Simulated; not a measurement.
# Br2Cu2, a composed functional: a self-consistent calculation at fixed positions

Program: an electronic-structure code (development build), plane waves with its own PAW datasets. The cell is a crystal's, with a point defect. It was generated, and needn't be a real material.

## Input

Lengths are in Å, energies in eV and positions fractional. Keys for the starting density, mixing and convergence are left out.

```yaml
crystal:
  lattice:
    - [2.03976, 3.625618, -0.044766]
    - [-2.078762, 3.648136, -0.001691]
    - [-0.070659, -0.043998, 6.884648]
  atoms:
    - { symbol: Br, position: [0.350555, 0.325386, 0.010245], spin: 0.0 }
    - { symbol: Cu, position: [0.667095, 0.636491, 0.496006], spin: 1.0 }
    - { symbol: Br, position: [0.339013, 0.351559, 0.35496], spin: 0.0 }
    - { symbol: Cu, position: [0.676885, 0.658532, 0.883467], spin: 1.0 }
kpoints:
  mp_grid: { grid: [3, 3, 2], shift: [0, 0, 0] }
magnetization:
  spin_polarized: true
scf:
  occupations: { method: fermi_dirac, width: 0.0442 }
hamiltonian:
  pseudopotentials: { kind: paw }
  xc:
    exchange: hjs_pbesol
    correlation: pbesol
    exx: { coeff: 0.235, omega: 0.248 }
basis:
  ecutwfc: 420
```

## Result

The hybrid ran on the mesh above. Its free energy and density were then corrected to a 5×5×3 mesh, by adding the change that a PBEsol run showed between the two meshes.

- Free energy: -18694.5358 eV per cell, -4673.6339 eV per atom (its zero depends on the PAW datasets)
- Valence electrons: 52
- k-points at the start of the run: 10
- Spin: collinear
- Total spin moment of the cell: about 0.1 μB

Electrons near each atom are the smooth valence density's integral over a sphere (radii in Å: Br 1.40, Cu 1.40). The spheres may overlap, only waves up to 11 Å⁻¹ are summed, and the values aren't ionic charges. The spin moments are the program's own, from other spheres that don't overlap.

| Atom | Electrons | Spin moment, μB |
|---|---|---|
| Br 1 | 6.27 | 0.03 |
| Cu 2 | 18.21 | 0.00 |
| Br 3 | 6.23 | 0.03 |
| Cu 4 | 18.22 | 0.00 |

Long-wave Fourier components of the smooth valence density, as its integral over the cell times exp(-iG·r), in electrons:

| h k l | d, Å | Re | Im |
|---|---|---|---|
| 0 0 1 | 6.883 | -2.35 | 6.54 |
| 1 1 0 | 3.636 | -16.3 | -21.3 |
| 0 1 0 | 3.600 | -22.7 | 18.6 |
| 1 0 0 | 3.566 | -18.8 | 21.4 |
| 0 0 2 | 3.442 | 19.7 | 19.2 |
| 1 1 -1 | 3.233 | -12.3 | 9.62 |
| 0 1 1 | 3.206 | -6.77 | -6.85 |
| 1 0 -1 | 3.199 | 12.6 | -1.03 |
| 1 1 1 | 3.198 | 9.24 | 1.53 |
| 0 1 -1 | 3.175 | 13.7 | 0.47 |
| 1 0 1 | 3.135 | -9.04 | -6.69 |
| 1 1 -2 | 2.516 | -16.4 | -5.04 |
| 1 0 -2 | 2.507 | 3.04 | 18.8 |
| 0 1 2 | 2.503 | -20.5 | 1.38 |

This state isn't known to be the ground state.
